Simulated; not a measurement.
# Si2S2Hf2, a composed functional: a self-consistent calculation at fixed positions

Program: an electronic-structure code (development build), plane waves with its own PAW datasets. The cell is strained, with displaced atoms. It was generated, and needn't be a real material.

## Input

Lengths are in Å, energies in eV and positions fractional. Keys for the starting density, mixing and convergence are left out.

```yaml
crystal:
  lattice:
    - [3.444003, -0.052454, -0.044351]
    - [-0.052454, 3.538984, 0.052716]
    - [-0.100797, 0.119809, 8.360688]
  atoms:
    - { symbol: Si, position: [0.991271, 0.9962, 0.002805] }
    - { symbol: Si, position: [0.508474, 0.492095, 0.994886] }
    - { symbol: S, position: [0.00525, 0.481299, 0.61396] }
    - { symbol: S, position: [0.508478, 0.007685, 0.384878] }
    - { symbol: Hf, position: [0.000827, 0.49892, 0.272455] }
    - { symbol: Hf, position: [0.501638, 0.990441, 0.732267] }
kpoints:
  mp_grid: { grid: [5, 5, 2], shift: [0.0, 0.0, 0.0] }
magnetization:
  spin_polarized: false
scf:
  occupations: { method: fermi_dirac }
  lower_state_search: "off"
hamiltonian:
  pseudopotentials: { kind: paw }
  xc: { exchange: r2scan, correlation: pbesol }
basis:
  ecutwfc: 500
```

## Result

- Free energy: -34597.4230 eV per cell, -5766.2372 eV per atom (its zero depends on the PAW datasets)
- Energy extrapolated to zero smearing: -34597.3929 eV per cell
- Valence electrons: 72
- k-points at the start of the run: 26
- Spin: not polarised

Electrons near each atom are the smooth valence density's integral over a sphere (radii in Å: Si 1.40, S 1.32, Hf 1.40). The spheres may overlap, only waves up to 11 Å⁻¹ are summed, and the values aren't ionic charges.

| Atom | Electrons |
|---|---|
| Si 1 | 3.70 |
| Si 2 | 3.70 |
| S 3 | 5.56 |
| S 4 | 5.57 |
| Hf 5 | 23.93 |
| Hf 6 | 23.95 |

Long-wave Fourier components of the smooth valence density, as the integral over the cell of the density times exp(-iG·r), in electrons:

| h k l | d, Å | Re | Im |
|---|---|---|---|
| 0 0 1 | 8.356 | -7.40 | 0.12 |
| 0 0 2 | 4.178 | -34.7 | 1.26 |
| 0 1 0 | 3.537 | 0.00 | 0.41 |
| 1 0 0 | 3.442 | -0.01 | 0.34 |
| 0 1 1 | 3.291 | -0.53 | 32.6 |
| 0 1 -1 | 3.224 | 1.61 | -31.7 |
| 1 0 -1 | 3.210 | -0.45 | 32.2 |
| 1 0 1 | 3.156 | -0.65 | -31.7 |
| 0 0 3 | 2.785 | 16.2 | -0.46 |
| 0 1 2 | 2.738 | -0.15 | -4.56 |
| 1 0 -2 | 2.689 | 0.41 | -3.53 |
| 0 1 -2 | 2.662 | -0.33 | 2.85 |
| 1 0 2 | 2.626 | 0.14 | 3.67 |
| 1 -1 0 | 2.504 | -32.8 | 1.49 |

This state isn't known to be the ground state.
